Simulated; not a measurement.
# As4Mn4Rb4, PBE: a self-consistent calculation at fixed positions

Program: an electronic-structure code (development build), plane waves with its own PAW datasets. The cell is strained, with displaced atoms. It was generated, and needn't be a real material.

## Input

Lengths are in Å, energies in eV and positions fractional. Keys for the starting density, mixing and convergence are left out.

```yaml
crystal:
  lattice:
    - [8.831337, -0.003554, -0.029749]
    - [-0.001777, 4.496041, -0.060404]
    - [4.388407, -0.112481, 8.178811]
  atoms:
    - { symbol: As, position: [0.403826, 0.506203, 0.195315] }
    - { symbol: As, position: [0.896554, 0.510196, 0.192365] }
    - { symbol: As, position: [0.358357, 0.009236, 0.804963] }
    - { symbol: As, position: [0.83829, 0.999131, 0.814396] }
    - { symbol: Mn, position: [0.007159, 0.987427, 0.99246] }
    - { symbol: Mn, position: [0.486252, 0.00017, 0.00837] }
    - { symbol: Mn, position: [0.25232, 0.513176, 0.997142] }
    - { symbol: Mn, position: [0.753381, 0.504262, 0.004015] }
    - { symbol: Rb, position: [0.184792, 0.510278, 0.642579] }
    - { symbol: Rb, position: [0.680914, 0.50625, 0.642089] }
    - { symbol: Rb, position: [0.070776, 0.999691, 0.349574] }
    - { symbol: Rb, position: [0.574661, 0.014144, 0.345144] }
kpoints:
  mp_grid: { grid: [3, 4, 3], shift: [0.5, 0.5, 0.5] }
magnetization:
  spin_polarized: false
scf:
  occupations: { method: fermi_dirac }
  lower_state_search: "off"
hamiltonian:
  pseudopotentials: { kind: paw }
  xc: pbe
basis:
  ecutwfc: 420
```

## Result

- Free energy: -48085.7482 eV per cell, -4007.1457 eV per atom (its zero depends on the PAW datasets)
- Energy extrapolated to zero smearing: -48085.3963 eV per cell
- Valence electrons: 156
- k-points at the start of the run: 18
- Spin: not polarised

Electrons near each atom are the smooth valence density's integral over a sphere (radii in Å: As 1.40, Mn 1.40, Rb 1.40). The spheres may overlap, only waves up to 11 Å⁻¹ are summed, and the values aren't ionic charges.

| Atom | Electrons |
|---|---|
| As 1 | 13.98 |
| As 2 | 13.97 |
| As 3 | 13.98 |
| As 4 | 13.96 |
| Mn 5 | 14.03 |
| Mn 6 | 14.07 |
| Mn 7 | 14.03 |
| Mn 8 | 14.08 |
| Rb 9 | 7.48 |
| Rb 10 | 7.49 |
| Rb 11 | 7.49 |
| Rb 12 | 7.50 |

Long-wave Fourier components of the smooth valence density, as its integral over the cell times exp(-iG·r), in electrons:

| h k l | d, Å | Re | Im |
|---|---|---|---|
| 0 0 1 | 8.191 | 58.1 | -1.03 |
| 1 0 0 | 7.796 | -1.78 | -0.21 |
| 1 0 1 | 7.752 | 0.61 | -0.30 |
| 1 0 -1 | 4.659 | -0.43 | -0.69 |
| 1 0 2 | 4.631 | 2.35 | 0.66 |
| 0 1 0 | 4.495 | 0.01 | 3.11 |
| 2 0 1 | 4.416 | 0.01 | 2.68 |
| 0 0 2 | 4.096 | 5.86 | 0.05 |
| 0 1 -1 | 3.986 | 0.23 | -24.0 |
| 1 1 0 | 3.914 | -0.46 | 1.14 |
| 1 -1 1 | 3.912 | -2.15 | -1.86 |
| 2 0 0 | 3.898 | -1.16 | 29.1 |
| 0 1 1 | 3.897 | 1.85 | 28.6 |
| 2 0 2 | 3.876 | -1.05 | -22.9 |

This state isn't known to be the ground state.
